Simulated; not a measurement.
# KSmS2, r2SCAN: a self-consistent calculation at fixed positions

Program: an electronic-structure code (development build), plane waves with its own PAW datasets. The cell is strained, with displaced atoms. It was generated, and needn't be a real material.

## Input

Lengths are in Å, energies in eV and positions fractional. Keys for the starting density, mixing and convergence are left out.

```yaml
crystal:
  lattice:
    - [2.165686, 3.637787, 0.114661]
    - [-2.053827, 3.573205, 0.128493]
    - [-0.061797, -2.154902, 7.383332]
  atoms:
    - { symbol: K, position: [0.019459, 0.013302, 0.012201] }
    - { symbol: Sm, position: [0.493953, 0.489573, 0.496958] }
    - { symbol: S, position: [0.235001, 0.230005, 0.712979] }
    - { symbol: S, position: [0.786253, 0.768119, 0.298407] }
kpoints:
  mp_grid: { grid: [5, 5, 3], shift: [0.5, 0.5, 0.5] }
magnetization:
  spin_polarized: false
scf:
  occupations: { method: fermi_dirac }
  lower_state_search: standard
hamiltonian:
  pseudopotentials: { kind: paw }
  xc: r2scan
basis:
  ecutwfc: 500
```

## Result

- Free energy: -11615.2805 eV per cell, -2903.8201 eV per atom (its zero depends on the PAW datasets)
- Energy extrapolated to zero smearing: -11615.1693 eV per cell
- Valence electrons: 37
- k-points at the start of the run: 38
- Spin: not polarised

Electrons near each atom are the smooth valence density's integral over a sphere (radii in Å: K 1.40, Sm 1.40, S 1.32). The spheres may overlap, only waves up to 11 Å⁻¹ are summed, and the values aren't ionic charges.

| Atom | Electrons |
|---|---|
| K 1 | 7.84 |
| Sm 2 | 13.54 |
| S 3 | 5.32 |
| S 4 | 5.37 |

Long-wave Fourier components of the smooth valence density, as its integral over the cell times exp(-iG·r), in electrons:

| h k l | d, Å | Re | Im |
|---|---|---|---|
| 0 0 1 | 7.452 | -9.00 | -0.75 |
| 0 0 2 | 3.726 | 9.88 | -0.06 |
| 1 0 0 | 3.656 | -3.11 | -1.17 |
| 0 1 0 | 3.568 | -3.29 | -1.12 |
| 1 1 -1 | 3.516 | -4.18 | -1.58 |
| 1 1 0 | 3.494 | 8.83 | 0.25 |
| 1 0 -1 | 3.475 | 8.75 | 0.14 |
| 0 1 -1 | 3.379 | 8.71 | 0.14 |
| 1 0 1 | 3.118 | 19.3 | -1.07 |
| 0 1 1 | 3.078 | 19.1 | -0.24 |
| 1 1 -2 | 2.937 | 18.4 | 0.33 |
| 1 1 1 | 2.900 | -0.96 | -2.65 |
| 1 0 -2 | 2.808 | -1.58 | 0.14 |
| 0 1 -2 | 2.746 | -1.42 | 0.24 |

This state isn't known to be the ground state.
